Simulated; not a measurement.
# Ga3Nb, a composed functional: a self-consistent calculation at fixed positions

Program: an electronic-structure code (development build), plane waves with its own PAW datasets. The cell is strained, with displaced atoms. It was generated, and needn't be a real material.

## Input

Lengths are in Å, energies in eV and positions fractional. Keys for the starting density, mixing and convergence are left out.

```yaml
crystal:
  lattice:
    - [0.006072, 3.77797, 0.107369]
    - [3.75238, 0.006072, -0.088155]
    - [1.980384, 1.768816, -4.234361]
  atoms:
    - { symbol: Ga, position: [0.441366, 0.569562, 0.990083] }
    - { symbol: Ga, position: [0.734215, 0.328047, 0.560324] }
    - { symbol: Ga, position: [0.297036, 0.806771, 0.460188] }
    - { symbol: Nb, position: [0.983002, 0.981775, 0.008116] }
kpoints:
  mp_grid: { grid: [3, 3, 3], shift: [0, 0, 0] }
magnetization:
  spin_polarized: false
scf:
  occupations: { method: fermi_dirac }
hamiltonian:
  pseudopotentials: { kind: paw }
  xc:
    exchange: pbe
    correlation: pbe
    exx: { coeff: 0.241, omega: 0.177 }
basis:
  ecutwfc: 420
```

## Result

The hybrid ran on the mesh above. Its free energy and density were then corrected to a 5×5×4 mesh, by adding the change that a PBE run showed between the two meshes.

- Free energy: -15904.5838 eV per cell, -3976.1459 eV per atom (its zero depends on the PAW datasets)
- Valence electrons: 52
- k-points at the start of the run: 14
- Spin: not polarised

Electrons near each atom are the smooth valence density's integral over a sphere (radii in Å: Ga 1.40, Nb 1.40). The spheres may overlap, only waves up to 11 Å⁻¹ are summed, and the values aren't ionic charges.

| Atom | Electrons |
|---|---|
| Ga 1 | 12.57 |
| Ga 2 | 12.44 |
| Ga 3 | 12.37 |
| Nb 4 | 11.66 |

Long-wave Fourier components of the smooth valence density, as its integral over the cell times exp(-iG·r), in electrons:

| h k l | d, Å | Re | Im |
|---|---|---|---|
| 0 0 1 | 4.235 | -0.37 | 1.48 |
| 1 0 0 | 3.523 | -5.00 | -2.33 |
| 0 1 1 | 3.490 | 5.30 | 0.72 |
| 1 0 1 | 3.375 | -3.29 | -3.23 |
| 0 1 0 | 3.370 | -2.28 | 5.55 |
| 1 1 1 | 2.667 | 0.42 | 10.2 |
| 1 -1 0 | 2.652 | -3.80 | 0.81 |
| 1 -1 -1 | 2.327 | 22.4 | 10.4 |
| 1 0 -1 | 2.326 | 4.89 | -1.88 |
| 0 1 2 | 2.309 | -11.2 | 7.67 |
| 1 1 0 | 2.264 | 25.1 | -7.06 |
| 1 1 2 | 2.250 | 22.6 | -7.12 |
| 0 1 -1 | 2.206 | -5.78 | 5.57 |
| 1 0 2 | 2.201 | 3.75 | -4.97 |

This state isn't known to be the ground state.
